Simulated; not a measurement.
# Cl2N2Zr2, a composed functional: a self-consistent calculation at fixed positions

Program: an electronic-structure code (development build), plane waves with its own PAW datasets. The cell is strained, with displaced atoms. It was generated, and needn't be a real material.

## Input

Lengths are in Å, energies in eV and positions fractional. Keys for the starting density, mixing and convergence are left out.

```yaml
crystal:
  lattice:
    - [1.745453, 3.047006, -0.100759]
    - [-1.777743, 3.065649, -0.026558]
    - [-0.17915, -2.225687, 8.808974]
  atoms:
    - { symbol: Cl, position: [0.374691, 0.405834, 0.16496] }
    - { symbol: Cl, position: [0.588551, 0.63329, 0.844427] }
    - { symbol: "N", position: [0.198192, 0.207698, 0.612245] }
    - { symbol: "N", position: [0.800153, 0.820845, 0.385763] }
    - { symbol: Zr, position: [0.131324, 0.111627, 0.358385] }
    - { symbol: Zr, position: [0.911061, 0.879345, 0.658155] }
kpoints:
  mp_grid: { grid: [6, 6, 2], shift: [0.5, 0.0, 0.0] }
magnetization:
  spin_polarized: false
scf:
  occupations: { method: gaussian, width: 0.1118 }
  lower_state_search: "off"
hamiltonian:
  pseudopotentials: { kind: paw }
  xc: { exchange: r2scan, correlation: pbe }
basis:
  ecutwfc: 500
```

## Result

- Free energy: -11337.9744 eV per cell, -1889.6624 eV per atom (its zero depends on the PAW datasets)
- Energy extrapolated to zero smearing: -11337.9744 eV per cell
- Valence electrons: 48
- k-points at the start of the run: 36
- Spin: not polarised

Electrons near each atom are the smooth valence density's integral over a sphere (radii in Å: Cl 1.28, N 1.02, Zr 1.40). The spheres may overlap, only waves up to 11 Å⁻¹ are summed, and the values aren't ionic charges.

| Atom | Electrons |
|---|---|
| Cl 1 | 6.37 |
| Cl 2 | 6.40 |
| N 3 | 5.19 |
| N 4 | 5.19 |
| Zr 5 | 10.53 |
| Zr 6 | 10.42 |

Long-wave Fourier components of the smooth valence density, as the integral over the cell of the density times exp(-iG·r), in electrons:

| h k l | d, Å | Re | Im |
|---|---|---|---|
| 0 0 1 | 8.755 | -13.1 | 0.36 |
| 0 0 2 | 4.377 | -8.04 | 0.77 |
| 0 1 0 | 3.051 | 6.03 | 0.68 |
| 1 1 -1 | 3.049 | 4.54 | -0.68 |
| 1 0 -1 | 2.995 | -4.74 | 0.05 |
| 1 0 0 | 2.995 | 5.71 | -1.85 |
| 0 1 -1 | 2.975 | -4.03 | 0.61 |
| 1 1 0 | 2.947 | -2.55 | 0.29 |
| 0 0 3 | 2.918 | 7.78 | -1.09 |
| 1 1 -2 | 2.816 | -13.6 | -0.62 |
| 0 1 1 | 2.795 | -14.3 | 0.97 |
| 1 0 -2 | 2.697 | 3.09 | 1.19 |
| 1 0 1 | 2.695 | -13.0 | 1.36 |
| 0 1 -2 | 2.630 | 2.93 | -2.15 |

This state isn't known to be the ground state.
